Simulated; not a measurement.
# V2Rb2Br6, a composed functional: a self-consistent calculation at fixed positions

Program: an electronic-structure code (development build), plane waves with its own PAW datasets. The cell is strained, with displaced atoms. It was generated, and needn't be a real material.

## Input

Lengths are in Å, energies in eV and positions fractional. Keys for the starting density, mixing and convergence are left out.

```yaml
crystal:
  lattice:
    - [7.381514, -0.057749, 0.129672]
    - [-3.740769, 6.476507, -0.109493]
    - [0.109927, -0.043713, 6.129113]
  atoms:
    - { symbol: V, position: [0.004566, 0.009891, 0.992611] }
    - { symbol: V, position: [0.001267, 0.001636, 0.500886] }
    - { symbol: Rb, position: [0.326316, 0.667948, 0.748347] }
    - { symbol: Rb, position: [0.67279, 0.314128, 0.259199] }
    - { symbol: Br, position: [0.173196, 0.33729, 0.251722] }
    - { symbol: Br, position: [0.83715, 0.177551, 0.753399] }
    - { symbol: Br, position: [0.675986, 0.839157, 0.245456] }
    - { symbol: Br, position: [0.819545, 0.653163, 0.756032] }
    - { symbol: Br, position: [0.162847, 0.830574, 0.249891] }
    - { symbol: Br, position: [0.337966, 0.176801, 0.752505] }
kpoints:
  mp_grid: { grid: [3, 3, 3], shift: [0.0, 0.0, 0.0] }
magnetization:
  spin_polarized: false
scf:
  occupations: { method: fermi_dirac }
  lower_state_search: "off"
hamiltonian:
  pseudopotentials: { kind: paw }
  xc: { exchange: { pbe: 0.67, slater: 0.33 }, correlation: pbe }
basis:
  ecutwfc: 420
```

## Result

- Free energy: -28671.0879 eV per cell, -2867.1088 eV per atom (its zero depends on the PAW datasets)
- Energy extrapolated to zero smearing: -28670.8415 eV per cell
- Valence electrons: 86
- k-points at the start of the run: 14
- Spin: not polarised

Electrons near each atom are the smooth valence density's integral over a sphere (radii in Å: V 1.40, Rb 1.40, Br 1.40). The spheres may overlap, only waves up to 11 Å⁻¹ are summed, and the values aren't ionic charges.

| Atom | Electrons |
|---|---|
| V 1 | 11.96 |
| V 2 | 11.92 |
| Rb 3 | 7.43 |
| Rb 4 | 7.43 |
| Br 5 | 6.09 |
| Br 6 | 6.10 |
| Br 7 | 6.11 |
| Br 8 | 6.07 |
| Br 9 | 6.09 |
| Br 10 | 6.11 |

Long-wave Fourier components of the smooth valence density, as its integral over the cell times exp(-iG·r), in electrons:

| h k l | d, Å | Re | Im |
|---|---|---|---|
| 0 1 0 | 6.447 | 21.3 | -1.81 |
| 1 -1 0 | 6.446 | 20.6 | 0.69 |
| 1 0 0 | 6.362 | 21.9 | -0.06 |
| 0 0 1 | 6.126 | 0.03 | 0.62 |
| 1 -1 1 | 4.526 | -1.28 | 1.35 |
| 0 1 -1 | 4.471 | 2.29 | 0.82 |
| 1 0 1 | 4.466 | 2.58 | -0.09 |
| 0 1 1 | 4.411 | -1.87 | -1.05 |
| 1 0 -1 | 4.361 | -2.22 | -0.14 |
| 1 -1 -1 | 4.359 | 2.01 | -0.38 |
| 1 -2 0 | 3.738 | 21.2 | 0.24 |
| 1 1 0 | 3.689 | 21.3 | -0.30 |
| 2 -1 0 | 3.689 | 21.2 | -0.31 |
| 1 -2 1 | 3.234 | -2.09 | 1.46 |

This state isn't known to be the ground state.
